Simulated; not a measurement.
# O12Ba4Mo2Mn2, PBE +U: a self-consistent calculation at fixed positions

Program: an electronic-structure code (development build), plane waves with its own PAW datasets. The cell matches entry 7222334 of the Crystallography Open Database, at 0.995 times its volume per atom.

## Input

Lengths are in Å, energies in eV and positions fractional. Keys for the starting density, mixing and convergence are left out.

```yaml
crystal:
  lattice:
    - [4.08444474, 4.08444474, 8.16888948]
    - [8.16888948, 4.08444474, 4.08444474]
    - [4.08444474, 8.16888948, 4.08444474]
  atoms:
    - { symbol: O, position: [0.368, 0.896, 0.368] }
    - { symbol: O, position: [0.868, 0.396, 0.868] }
    - { symbol: O, position: [0.368, 0.368, 0.896] }
    - { symbol: O, position: [0.868, 0.868, 0.396] }
    - { symbol: O, position: [0.132, 0.604, 0.132] }
    - { symbol: O, position: [0.632, 0.104, 0.632] }
    - { symbol: O, position: [0.132, 0.132, 0.604] }
    - { symbol: O, position: [0.632, 0.632, 0.104] }
    - { symbol: O, position: [0.396, 0.868, 0.868] }
    - { symbol: O, position: [0.896, 0.368, 0.368] }
    - { symbol: O, position: [0.104, 0.632, 0.632] }
    - { symbol: O, position: [0.604, 0.132, 0.132] }
    - { symbol: Ba, position: [0.125, 0.125, 0.125] }
    - { symbol: Ba, position: [0.625, 0.625, 0.625] }
    - { symbol: Ba, position: [0.375, 0.375, 0.375] }
    - { symbol: Ba, position: [0.875, 0.875, 0.875] }
    - { symbol: Mo, position: [0.25, 0.25, 0.25] }
    - { symbol: Mo, position: [0.75, 0.75, 0.75] }
    - { symbol: Mn, position: [0.0, 0.0, 0.0] }
    - { symbol: Mn, position: [0.5, 0.5, 0.5] }
kpoints:
  mp_grid: { grid: [4, 4, 4], shift: [0.5, 0.5, 0.5] }
magnetization:
  spin_polarized: true
scf:
  occupations: { method: gaussian, width: 0.2752 }
hamiltonian:
  pseudopotentials: { kind: paw }
  xc: pbe
  hubbard:
    projectors: all-electron-ortho-atomic
    sites:
      - { species: Mn, l: d, u: 3.36, j: 0.78 }
      - { species: Mo, l: d, u: 4.19, j: 0.49 }
total_charge: 1
basis:
  ecutwfc: 420
```

## Result

- Free energy: -48335.8421 eV per cell, -2416.7921 eV per atom (its zero depends on the PAW datasets)
- Energy extrapolated to zero smearing: -48335.7856 eV per cell
- Valence electrons: 169
- k-points at the start of the run: 10
- Spin: collinear
- Total spin moment of the cell: about 9.0 μB

Electrons near each atom are the smooth valence density's integral over a sphere (radii in Å: O 0.95, Ba 1.40, Mo 1.40, Mn 1.40). The spheres may overlap, only waves up to 11 Å⁻¹ are summed, and the values aren't ionic charges. The spin moments are the program's own, from other spheres that don't overlap.

| Atom | Electrons | Spin moment, μB |
|---|---|---|
| O 1 | 5.70 | -0.01 |
| O 2 | 5.70 | -0.01 |
| O 3 | 5.70 | -0.01 |
| O 4 | 5.70 | -0.01 |
| O 5 | 5.70 | -0.01 |
| O 6 | 5.70 | -0.01 |
| O 7 | 5.70 | -0.01 |
| O 8 | 5.70 | -0.01 |
| O 9 | 5.70 | -0.01 |
| O 10 | 5.70 | -0.01 |
| O 11 | 5.70 | -0.01 |
| O 12 | 5.70 | -0.01 |
| Ba 13 | 7.37 | 0.00 |
| Ba 14 | 7.37 | 0.00 |
| Ba 15 | 7.37 | 0.00 |
| Ba 16 | 7.37 | 0.00 |
| Mo 17 | 13.62 | 0.07 |
| Mo 18 | 13.62 | 0.07 |
| Mn 19 | 14.15 | 3.94 |
| Mn 20 | 14.15 | 3.94 |

Long-wave Fourier components of the smooth valence density, as its integral over the cell times exp(-iG·r), in electrons:

| h k l | d, Å | Re | Im |
|---|---|---|---|
| 0 1 1 | 4.716 | -1.58 | 0.00 |
| 1 0 1 | 4.716 | -1.58 | 0.00 |
| 1 1 0 | 4.716 | -1.58 | 0.00 |
| 2 2 2 | 4.716 | -1.58 | 0.00 |
| 1 1 2 | 4.084 | 42.5 | 0.00 |
| 1 2 1 | 4.084 | 42.5 | 0.00 |
| 2 1 1 | 4.084 | 42.5 | 0.00 |
| 1 0 -1 | 2.888 | 30.1 | 0.00 |
| 1 -1 0 | 2.888 | 30.1 | 0.00 |
| 2 3 3 | 2.888 | 30.1 | 0.00 |
| 3 2 3 | 2.888 | 30.1 | 0.00 |
| 0 1 -1 | 2.888 | 30.1 | 0.00 |
| 3 3 2 | 2.888 | 30.1 | 0.00 |
| 0 2 0 | 2.463 | 7.56 | 0.00 |

This state isn't known to be the ground state.
